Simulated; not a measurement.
# Ge6Yb10, r2SCAN: a self-consistent calculation at fixed positions

Program: an electronic-structure code (development build), plane waves with its own PAW datasets. The cell is strained, with displaced atoms. It was generated, and needn't be a real material.

## Input

Lengths are in Å, energies in eV and positions fractional. Keys for the starting density, mixing and convergence are left out.

```yaml
crystal:
  lattice:
    - [4.210589, 7.29689, 0.007018]
    - [-4.214592, 7.299201, 0.003994]
    - [0.002327, 0.004893, 6.498948]
  atoms:
    - { symbol: Ge, position: [0.630637, 0.398673, 0.286894] }
    - { symbol: Ge, position: [0.595636, 0.00148, 0.72035] }
    - { symbol: Ge, position: [0.986125, 0.583074, 0.242005] }
    - { symbol: Ge, position: [0.401078, 0.59793, 0.743615] }
    - { symbol: Ge, position: [0.386984, 0.988433, 0.256281] }
    - { symbol: Ge, position: [0.973822, 0.434331, 0.761154] }
    - { symbol: Yb, position: [0.340073, 0.324072, 0.018413] }
    - { symbol: Yb, position: [0.670148, 0.625099, 0.477544] }
    - { symbol: Yb, position: [0.644583, 0.677855, 0.01546] }
    - { symbol: Yb, position: [0.299368, 0.36562, 0.461987] }
    - { symbol: Yb, position: [0.255798, 0.697366, 0.215077] }
    - { symbol: Yb, position: [0.251894, 0.036609, 0.738789] }
    - { symbol: Yb, position: [0.052848, 0.254858, 0.271312] }
    - { symbol: Yb, position: [0.729633, 0.292824, 0.71895] }
    - { symbol: Yb, position: [0.705589, 0.011053, 0.235361] }
    - { symbol: Yb, position: [0.997443, 0.766301, 0.769219] }
kpoints:
  mp_grid: { grid: [3, 3, 3], shift: [0.0, 0.0, 0.5] }
magnetization:
  spin_polarized: false
scf:
  occupations: { method: fermi_dirac }
  lower_state_search: standard
hamiltonian:
  pseudopotentials: { kind: paw }
  xc: r2scan
basis:
  ecutwfc: 500
```

## Result

- Free energy: -163884.1301 eV per cell, -10242.7581 eV per atom (its zero depends on the PAW datasets)
- Energy extrapolated to zero smearing: -163883.5583 eV per cell
- Valence electrons: 324
- k-points at the start of the run: 14
- Spin: not polarised

Electrons near each atom are the smooth valence density's integral over a sphere (radii in Å: Ge 1.40, Yb 1.40). The spheres may overlap, only waves up to 11 Å⁻¹ are summed, and the values aren't ionic charges.

| Atom | Electrons |
|---|---|
| Ge 1 | 13.23 |
| Ge 2 | 12.98 |
| Ge 3 | 13.22 |
| Ge 4 | 13.08 |
| Ge 5 | 13.17 |
| Ge 6 | 13.06 |
| Yb 7 | 22.17 |
| Yb 8 | 22.27 |
| Yb 9 | 22.09 |
| Yb 10 | 22.21 |
| Yb 11 | 22.07 |
| Yb 12 | 22.01 |
| Yb 13 | 22.24 |
| Yb 14 | 22.10 |
| Yb 15 | 22.01 |
| Yb 16 | 21.98 |

Long-wave Fourier components of the smooth valence density, as its integral over the cell times exp(-iG·r), in electrons:

| h k l | d, Å | Re | Im |
|---|---|---|---|
| 0 1 0 | 7.299 | -36.4 | -6.03 |
| 1 1 0 | 7.298 | -28.3 | -3.99 |
| 1 0 0 | 7.295 | -24.3 | -6.68 |
| 0 0 1 | 6.499 | -3.56 | -12.5 |
| 1 1 1 | 4.857 | 0.40 | 25.3 |
| 1 0 1 | 4.856 | -11.0 | 0.71 |
| 0 1 1 | 4.854 | 5.42 | 24.6 |
| 0 1 -1 | 4.853 | 11.5 | 5.92 |
| 1 1 -1 | 4.850 | -9.15 | -3.67 |
| 1 0 -1 | 4.849 | 7.28 | -13.9 |
| 1 2 0 | 4.214 | -16.6 | 17.7 |
| 1 -1 0 | 4.213 | 9.76 | -2.22 |
| 2 1 0 | 4.212 | 4.48 | 12.6 |
| 0 2 0 | 3.649 | -14.8 | -7.40 |

This state isn't known to be the ground state.
